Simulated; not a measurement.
# PbTiO3, a composed functional: a self-consistent calculation at fixed positions

Program: an electronic-structure code (development build), plane waves with its own PAW datasets. The cell matches entry 2107521 of the Crystallography Open Database, at 0.999 times its volume per atom.

## Input

Lengths are in Å, energies in eV and positions fractional. Keys for the starting density, mixing and convergence are left out.

```yaml
crystal:
  lattice:
    - [3.89798701, 0.0, 0.0]
    - [0.0, 3.89798701, 0.0]
    - [0.0, 0.0, 4.14860902]
  atoms:
    - { symbol: Pb, position: [0.0, 0.0, 0.0] }
    - { symbol: Ti, position: [0.5, 0.5, 0.5382], spin: 1.0 }
    - { symbol: O, position: [0.5, 0.5, 0.113] }
    - { symbol: O, position: [0.5, 0.0, 0.615] }
    - { symbol: O, position: [0.0, 0.5, 0.615] }
kpoints:
  mp_grid: { grid: [3, 3, 3], shift: [0, 0, 0] }
magnetization:
  spin_polarized: true
scf:
  occupations: { method: gaussian, width: 0.0522 }
hamiltonian:
  pseudopotentials: { kind: paw }
  xc: { preset: r2scan0, exx: 0.248 }
basis:
  ecutwfc: 500
```

## Result

The hybrid ran on the mesh above. Its free energy and density were then corrected to a 5×5×4 mesh, by adding the change that an r2SCAN run showed between the two meshes.

- Free energy: -16130.6086 eV per cell, -3226.1217 eV per atom (its zero depends on the PAW datasets)
- Valence electrons: 44
- k-points at the start of the run: 6
- Spin: collinear, with every site's spin moment under 0.01 μB

Electrons near each atom are the smooth valence density's integral over a sphere (radii in Å: Pb 1.40, Ti 1.40, O 0.95). The spheres may overlap, only waves up to 11 Å⁻¹ are summed, and the values aren't ionic charges.

| Atom | Electrons |
|---|---|
| Pb 1 | 11.80 |
| Ti 2 | 11.95 |
| O 3 | 5.76 |
| O 4 | 5.78 |
| O 5 | 5.78 |

Long-wave Fourier components of the smooth valence density, as its integral over the cell times exp(-iG·r), in electrons:

| h k l | d, Å | Re | Im |
|---|---|---|---|
| 0 0 1 | 4.149 | -2.74 | 5.52 |
| 0 1 0 | 3.898 | -4.29 | 0.00 |
| 1 0 0 | 3.898 | -4.29 | 0.00 |
| 0 1 1 | 2.841 | 10.3 | 1.23 |
| 0 1 -1 | 2.841 | 10.3 | -1.23 |
| 1 0 1 | 2.841 | 10.3 | 1.23 |
| 1 0 -1 | 2.841 | 10.3 | -1.23 |
| 1 1 0 | 2.756 | 9.11 | 0.00 |
| 1 -1 0 | 2.756 | 9.11 | 0.00 |
| 1 1 1 | 2.296 | 8.20 | -5.92 |
| 1 1 -1 | 2.296 | 8.20 | 5.92 |
| 1 -1 1 | 2.296 | 8.20 | -5.92 |
| 1 -1 -1 | 2.296 | 8.20 | 5.92 |
| 0 0 2 | 2.074 | 10.2 | -11.9 |

This state isn't known to be the ground state. A hybrid can settle in a wrong state on a partly filled d or f shell, so these values are doubtful.
